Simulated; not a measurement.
# LiCdP, PBE: a self-consistent calculation at fixed positions

Program: an electronic-structure code (development build), plane waves with its own PAW datasets. The cell is a known structure type with other elements put in, at an estimated volume. It was generated, and needn't be a real material.

## Input

Lengths are in Å, energies in eV and positions fractional. Keys for the starting density, mixing and convergence are left out.

```yaml
crystal:
  lattice:
    - [0.0, 3.126492, 3.126492]
    - [3.126492, 0.0, 3.126492]
    - [3.126492, 3.126492, 0.0]
  atoms:
    - { symbol: Li, position: [0.75, 0.75, 0.75] }
    - { symbol: Cd, position: [0.25, 0.25, 0.25] }
    - { symbol: P, position: [0.0, 0.0, 0.0] }
kpoints:
  mp_grid: { grid: [5, 5, 5], shift: [0.0, 0.0, 0.0] }
magnetization:
  spin_polarized: false
scf:
  occupations: { method: fermi_dirac, width: 0.0376 }
  lower_state_search: "off"
hamiltonian:
  pseudopotentials: { kind: paw }
  xc: pbe
basis:
  ecutwfc: 420
```

## Result

- Free energy: -9216.2142 eV per cell, -3072.0714 eV per atom (its zero depends on the PAW datasets)
- Energy extrapolated to zero smearing: -9216.2141 eV per cell
- Valence electrons: 28
- k-points at the start of the run: 10
- Spin: not polarised

Electrons near each atom are the smooth valence density's integral over a sphere (radii in Å: Li 1.40, Cd 1.40, P 1.39). The spheres may overlap, only waves up to 11 Å⁻¹ are summed, and the values aren't ionic charges.

| Atom | Electrons |
|---|---|
| Li 1 | 2.62 |
| Cd 2 | 18.72 |
| P 3 | 4.44 |

Long-wave Fourier components of the smooth valence density, as its integral over the cell times exp(-iG·r), in electrons:

| h k l | d, Å | Re | Im |
|---|---|---|---|
| 0 1 0 | 3.610 | 2.56 | -13.0 |
| 1 0 0 | 3.610 | 2.56 | -13.0 |
| 0 0 1 | 3.610 | 2.56 | -13.0 |
| 1 1 1 | 3.610 | 2.56 | 13.0 |
| 0 1 1 | 3.127 | -13.7 | 0.00 |
| 1 0 1 | 3.127 | -13.7 | 0.00 |
| 1 1 0 | 3.127 | -13.7 | 0.00 |
| 0 1 -1 | 2.211 | 12.5 | 0.00 |
| 1 0 -1 | 2.211 | 12.5 | 0.00 |
| 1 1 2 | 2.211 | 12.5 | 0.00 |
| 1 2 1 | 2.211 | 12.5 | 0.00 |
| 1 -1 0 | 2.211 | 12.5 | 0.00 |
| 2 1 1 | 2.211 | 12.5 | 0.00 |
| 0 1 2 | 1.885 | 0.09 | 7.12 |

This state isn't known to be the ground state.
